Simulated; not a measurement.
# Sn2Pd2, PBE: a self-consistent calculation at fixed positions

Program: an electronic-structure code (development build), plane waves with its own PAW datasets. The cell is a known structure type with other elements put in, at an estimated volume. It was generated, and needn't be a real material.

## Input

Lengths are in Å, energies in eV and positions fractional. Keys for the starting density, mixing and convergence are left out.

```yaml
crystal:
  lattice:
    - [1.97944305, 3.42849454, 0.0]
    - [-1.97944305, 3.42849454, 0.0]
    - [0.0, 0.0, 5.52652531]
  atoms:
    - { symbol: Sn, position: [0.3333, 0.3334, 0.25] }
    - { symbol: Sn, position: [0.6666, 0.6667, 0.75] }
    - { symbol: Pd, position: [0.0, 0.0, 0.0], spin: 1, spin_axis: [1.0, 0.0, 0.0] }
    - { symbol: Pd, position: [0.0, 0.0, 0.5], spin: 1, spin_axis: [1.0, 0.0, 0.0] }
kpoints:
  mp_grid: { grid: [5, 5, 3], shift: [0.0, 0.0, 0.0] }
magnetization:
  noncollinear: true
  spin_orbit: false
  spin_spiral: { q: [0.0, 0.0, 0.0] }
scf:
  occupations: { method: fermi_dirac, width: 0.0477 }
hamiltonian:
  pseudopotentials: { kind: paw }
  xc: pbe
basis:
  ecutwfc: 420
```

## Result

- Free energy: -25995.8785 eV per cell, -6498.9696 eV per atom (its zero depends on the PAW datasets)
- Energy extrapolated to zero smearing: -25995.8759 eV per cell
- Valence electrons: 64
- k-points at the start of the run: 18
- Spin: spinor wavefunctions, with every site's spin moment under 0.01 μB

Electrons near each atom are the smooth valence density's integral over a sphere (radii in Å: Sn 1.40, Pd 1.40). The spheres may overlap, only waves up to 11 Å⁻¹ are summed, and the values aren't ionic charges.

| Atom | Electrons |
|---|---|
| Sn 1 | 12.40 |
| Sn 2 | 12.40 |
| Pd 3 | 17.59 |
| Pd 4 | 17.59 |

Long-wave Fourier components of the smooth valence density, as the integral over the cell of the density times exp(-iG·r), in electrons:

| h k l | d, Å | Re | Im |
|---|---|---|---|
| 0 1 0 | 3.429 | 16.6 | 0.00 |
| 1 0 0 | 3.429 | 16.6 | 0.00 |
| 1 1 0 | 3.429 | 16.6 | 0.00 |
| 0 1 1 | 2.913 | -13.7 | 0.00 |
| 0 1 -1 | 2.913 | 13.7 | 0.00 |
| 1 0 1 | 2.913 | -13.7 | 0.00 |
| 1 0 -1 | 2.913 | 13.7 | 0.00 |
| 1 1 1 | 2.913 | 13.7 | 0.00 |
| 1 1 -1 | 2.913 | -13.7 | 0.00 |
| 0 0 2 | 2.763 | 6.63 | 0.00 |
| 0 1 2 | 2.151 | 22.1 | 0.00 |
| 0 1 -2 | 2.151 | 22.1 | 0.00 |
| 1 0 2 | 2.151 | 22.1 | 0.00 |
| 1 0 -2 | 2.151 | 22.1 | 0.00 |

This state isn't known to be the ground state.
